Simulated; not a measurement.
# Hg2Ag4I4Se2, a composed functional: a self-consistent calculation at fixed positions

Program: an electronic-structure code (development build), plane waves with its own PAW datasets. The cell is a known structure type with other elements put in, then strained and with its atoms displaced. It was generated, and needn't be a real material.

## Input

Lengths are in Å, energies in eV and positions fractional. Keys for the starting density, mixing and convergence are left out.

```yaml
crystal:
  lattice:
    - [-0.004027, 7.465199, -0.042631]
    - [6.901063, -3.736331, 0.042067]
    - [-0.021295, 0.040537, -7.151251]
  atoms:
    - { symbol: Hg, position: [0.992764, 0.983811, 0.072929] }
    - { symbol: Hg, position: [0.967096, 0.940778, 0.605295] }
    - { symbol: Ag, position: [0.526854, 0.697948, 0.265188] }
    - { symbol: Ag, position: [0.530468, 0.352861, 0.779131] }
    - { symbol: Ag, position: [0.842319, 0.348479, 0.215912] }
    - { symbol: Ag, position: [0.185195, 0.658835, 0.727086] }
    - { symbol: I, position: [0.429172, 0.309569, 0.358205] }
    - { symbol: I, position: [0.608713, 0.711227, 0.801679] }
    - { symbol: I, position: [0.135468, 0.703871, 0.358747] }
    - { symbol: I, position: [0.902456, 0.302997, 0.828662] }
    - { symbol: Se, position: [0.757354, 0.00408, 0.325051] }
    - { symbol: Se, position: [0.207454, 0.016984, 0.792165] }
kpoints:
  mp_grid: { grid: [3, 3, 3], shift: [0.0, 0.5, 0.5] }
magnetization:
  spin_polarized: false
scf:
  occupations: { method: fermi_dirac }
  lower_state_search: "off"
hamiltonian:
  pseudopotentials: { kind: paw }
  xc: { exchange: { rpw86: 0.58, b88: 0.42 }, correlation: lda }
basis:
  ecutwfc: 420
```

## Result

- Free energy: -100174.8358 eV per cell, -8347.9030 eV per atom (its zero depends on the PAW datasets)
- Energy extrapolated to zero smearing: -100174.8357 eV per cell
- Valence electrons: 216
- k-points at the start of the run: 14
- Spin: not polarised

Electrons near each atom are the smooth valence density's integral over a sphere (radii in Å: Hg 1.40, Ag 1.40, I 1.40, Se 1.40). The spheres may overlap, only waves up to 11 Å⁻¹ are summed, and the values aren't ionic charges.

| Atom | Electrons |
|---|---|
| Hg 1 | 18.62 |
| Hg 2 | 18.97 |
| Ag 3 | 18.19 |
| Ag 4 | 18.05 |
| Ag 5 | 18.01 |
| Ag 6 | 18.04 |
| I 7 | 15.13 |
| I 8 | 15.21 |
| I 9 | 15.18 |
| I 10 | 15.17 |
| Se 11 | 15.28 |
| Se 12 | 15.66 |

Long-wave Fourier components of the smooth valence density, as its integral over the cell times exp(-iG·r), in electrons:

| h k l | d, Å | Re | Im |
|---|---|---|---|
| 0 0 1 | 7.151 | -5.34 | 8.32 |
| 0 1 0 | 6.899 | 9.88 | 10.2 |
| 1 -1 0 | 6.568 | 19.7 | 0.20 |
| 1 0 0 | 6.563 | 19.1 | 10.1 |
| 0 1 -1 | 4.980 | 1.65 | -13.2 |
| 0 1 1 | 4.950 | -0.74 | -15.1 |
| 1 -1 1 | 4.869 | 26.3 | 12.2 |
| 1 0 1 | 4.852 | 29.0 | 16.2 |
| 1 0 -1 | 4.818 | -16.4 | 4.41 |
| 1 -1 -1 | 4.807 | -21.7 | -5.80 |
| 1 -2 0 | 3.917 | 73.0 | -6.36 |
| 1 1 0 | 3.914 | 60.8 | 3.96 |
| 2 -1 0 | 3.732 | -62.8 | 7.24 |
| 0 0 2 | 3.575 | -79.2 | 28.2 |

This state isn't known to be the ground state.
